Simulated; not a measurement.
# S16B8Ba4, PBE: a self-consistent calculation at fixed positions

Program: an electronic-structure code (development build), plane waves with its own PAW datasets. The cell is disordered. It was generated, and needn't be a real material.

## Input

Lengths are in Å, energies in eV and positions fractional. Keys for the starting density, mixing and convergence are left out.

```yaml
crystal:
  lattice:
    - [8.37534, 0.316369, -0.479012]
    - [0.724518, 7.937858, 1.435641]
    - [0.47057, 0.505766, 9.449871]
  atoms:
    - { symbol: S, position: [0.454415, 0.817452, 0.999822] }
    - { symbol: S, position: [0.776635, 0.367806, 0.997219] }
    - { symbol: S, position: [0.343337, 0.770837, 0.366733] }
    - { symbol: S, position: [0.369605, 0.845342, 0.614094] }
    - { symbol: B, position: [0.803955, 0.449171, 0.405488] }
    - { symbol: B, position: [0.202113, 0.632764, 0.583924] }
    - { symbol: B, position: [0.266246, 0.562204, 0.061524] }
    - { symbol: B, position: [0.011409, 0.161269, 0.046482] }
    - { symbol: B, position: [0.136894, 0.376711, 0.828677] }
    - { symbol: B, position: [0.616882, 0.193473, 0.897768] }
    - { symbol: B, position: [0.819471, 0.178476, 0.657906] }
    - { symbol: B, position: [0.637319, 0.544717, 0.607395] }
    - { symbol: S, position: [0.033581, 0.46158, 0.180878] }
    - { symbol: S, position: [0.265814, 0.094308, 0.942867] }
    - { symbol: S, position: [0.722462, 0.690934, 0.924884] }
    - { symbol: S, position: [0.492575, 0.519909, 0.918211] }
    - { symbol: Ba, position: [0.15392, 0.2727, 0.522719] }
    - { symbol: Ba, position: [0.841085, 0.836175, 0.201343] }
    - { symbol: Ba, position: [0.056075, 0.836616, 0.817751] }
    - { symbol: Ba, position: [0.464517, 0.196306, 0.20528] }
    - { symbol: S, position: [0.476503, 0.049349, 0.75077] }
    - { symbol: S, position: [0.917238, 0.986417, 0.484632] }
    - { symbol: S, position: [0.848959, 0.231917, 0.264334] }
    - { symbol: S, position: [0.129547, 0.033351, 0.287885] }
    - { symbol: S, position: [0.581307, 0.567063, 0.201911] }
    - { symbol: S, position: [0.426535, 0.380125, 0.71931] }
    - { symbol: S, position: [0.620596, 0.97611, 0.528343] }
    - { symbol: S, position: [0.579274, 0.3016, 0.506409] }
kpoints:
  mp_grid: { grid: [2, 3, 2], shift: [0.5, 0.0, 0.5] }
magnetization:
  spin_polarized: false
scf:
  occupations: { method: fermi_dirac }
  lower_state_search: "off"
hamiltonian:
  pseudopotentials: { kind: paw }
  xc: pbe
basis:
  ecutwfc: 420
```

## Result

- Free energy: -39454.2818 eV per cell, -1409.0815 eV per atom (its zero depends on the PAW datasets)
- Energy extrapolated to zero smearing: -39454.0080 eV per cell
- Valence electrons: 160
- k-points at the start of the run: 6
- Spin: not polarised

Electrons near each atom are the smooth valence density's integral over a sphere (radii in Å: S 1.32, B 1.15, Ba 1.40). The spheres may overlap, only waves up to 11 Å⁻¹ are summed, and the values aren't ionic charges.

| Atom | Electrons |
|---|---|
| S 1 | 5.07 |
| S 2 | 5.08 |
| S 3 | 4.98 |
| S 4 | 5.13 |
| B 5 | 2.10 |
| B 6 | 2.08 |
| B 7 | 2.09 |
| B 8 | 2.13 |
| B 9 | 2.02 |
| B 10 | 2.12 |
| B 11 | 2.04 |
| B 12 | 1.97 |
| S 13 | 5.10 |
| S 14 | 5.16 |
| S 15 | 5.15 |
| S 16 | 5.11 |
| Ba 17 | 7.34 |
| Ba 18 | 7.33 |
| Ba 19 | 7.33 |
| Ba 20 | 7.35 |
| S 21 | 5.12 |
| S 22 | 5.16 |
| S 23 | 5.16 |
| S 24 | 5.16 |
| S 25 | 5.07 |
| S 26 | 5.16 |
| S 27 | 5.10 |
| S 28 | 5.17 |

Long-wave Fourier components of the smooth valence density, as the integral over the cell of the density times exp(-iG·r), in electrons:

| h k l | d, Å | Re | Im |
|---|---|---|---|
| 0 0 1 | 9.208 | 3.12 | -4.16 |
| 1 0 0 | 8.334 | -12.2 | -0.44 |
| 0 1 0 | 7.818 | 7.57 | -9.04 |
| 0 1 1 | 6.803 | -13.4 | 8.78 |
| 1 0 -1 | 6.285 | -12.1 | 13.8 |
| 1 1 0 | 6.079 | 7.23 | -5.91 |
| 1 0 1 | 6.078 | 7.31 | -7.07 |
| 1 1 1 | 5.490 | -10.3 | -6.22 |
| 1 -1 0 | 5.386 | 5.26 | -4.72 |
| 0 1 -1 | 5.368 | -6.35 | 5.26 |
| 1 -1 -1 | 5.074 | 1.77 | -6.80 |
| 1 1 -1 | 4.739 | 1.94 | -5.39 |
| 0 0 2 | 4.604 | 2.28 | -1.98 |
| 0 1 2 | 4.453 | -6.90 | 2.80 |

This state isn't known to be the ground state.
